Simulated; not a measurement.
# H6Rb2Be2, revPBE: a self-consistent calculation at fixed positions

Program: an electronic-structure code (development build), plane waves with its own PAW datasets. The cell is a known structure type with other elements put in, then strained and with its atoms displaced. It was generated, and needn't be a real material.

## Input

Lengths are in Å, energies in eV and positions fractional. Keys for the starting density, mixing and convergence are left out.

```yaml
crystal:
  lattice:
    - [5.033875, 0.019286, 0.036459]
    - [0.022461, 5.866609, 0.048488]
    - [-2.337051, 0.051799, 7.120939]
  atoms:
    - { symbol: H, position: [0.886909, 0.254534, 0.634926] }
    - { symbol: H, position: [0.104813, 0.75545, 0.365517] }
    - { symbol: Rb, position: [0.181917, 0.738326, 0.773506] }
    - { symbol: Rb, position: [0.822315, 0.242129, 0.229875] }
    - { symbol: H, position: [0.688563, 0.457342, 0.822049] }
    - { symbol: H, position: [0.316281, 0.951293, 0.171918] }
    - { symbol: H, position: [0.292963, 0.540636, 0.178335] }
    - { symbol: H, position: [0.688102, 0.048857, 0.824844] }
    - { symbol: Be, position: [0.7685, 0.245779, 0.761363] }
    - { symbol: Be, position: [0.247912, 0.74757, 0.23636] }
kpoints:
  mp_grid: { grid: [4, 3, 3], shift: [0.0, 0.5, 0.0] }
magnetization:
  spin_polarized: false
scf:
  occupations: { method: fermi_dirac }
  lower_state_search: "off"
hamiltonian:
  pseudopotentials: { kind: paw }
  xc: revpbe
basis:
  ecutwfc: 420
```

## Result

- Free energy: -6827.9554 eV per cell, -682.7955 eV per atom (its zero depends on the PAW datasets)
- Energy extrapolated to zero smearing: -6827.9554 eV per cell
- Valence electrons: 28
- k-points at the start of the run: 19
- Spin: not polarised

Electrons near each atom are the smooth valence density's integral over a sphere (radii in Å: H 0.66, Rb 1.40, Be 1.31). The spheres may overlap, only waves up to 11 Å⁻¹ are summed, and the values aren't ionic charges.

| Atom | Electrons |
|---|---|
| H 1 | 0.76 |
| H 2 | 0.72 |
| Rb 3 | 7.44 |
| Rb 4 | 7.44 |
| H 5 | 0.70 |
| H 6 | 0.72 |
| H 7 | 0.73 |
| H 8 | 0.72 |
| Be 9 | 2.45 |
| Be 10 | 2.40 |

Long-wave Fourier components of the smooth valence density, as its integral over the cell times exp(-iG·r), in electrons:

| h k l | d, Å | Re | Im |
|---|---|---|---|
| 0 0 1 | 7.137 | 2.81 | 0.00 |
| 0 1 0 | 5.866 | -0.17 | -0.01 |
| 1 0 0 | 4.794 | 5.69 | -0.05 |
| 1 0 -1 | 4.698 | -5.58 | -0.03 |
| 0 1 1 | 4.569 | -7.44 | -0.58 |
| 0 1 -1 | 4.495 | 7.36 | 0.88 |
| 1 1 0 | 3.735 | 13.3 | 0.48 |
| 1 -1 0 | 3.690 | -13.5 | 0.77 |
| 1 1 -1 | 3.669 | 4.58 | 0.25 |
| 1 -1 -1 | 3.665 | -4.66 | 0.36 |
| 0 0 2 | 3.568 | -13.8 | 0.14 |
| 1 0 1 | 3.514 | 2.34 | -0.30 |
| 1 0 -2 | 3.402 | -4.15 | -0.07 |
| 0 1 2 | 3.071 | -2.86 | -0.01 |

This state isn't known to be the ground state.
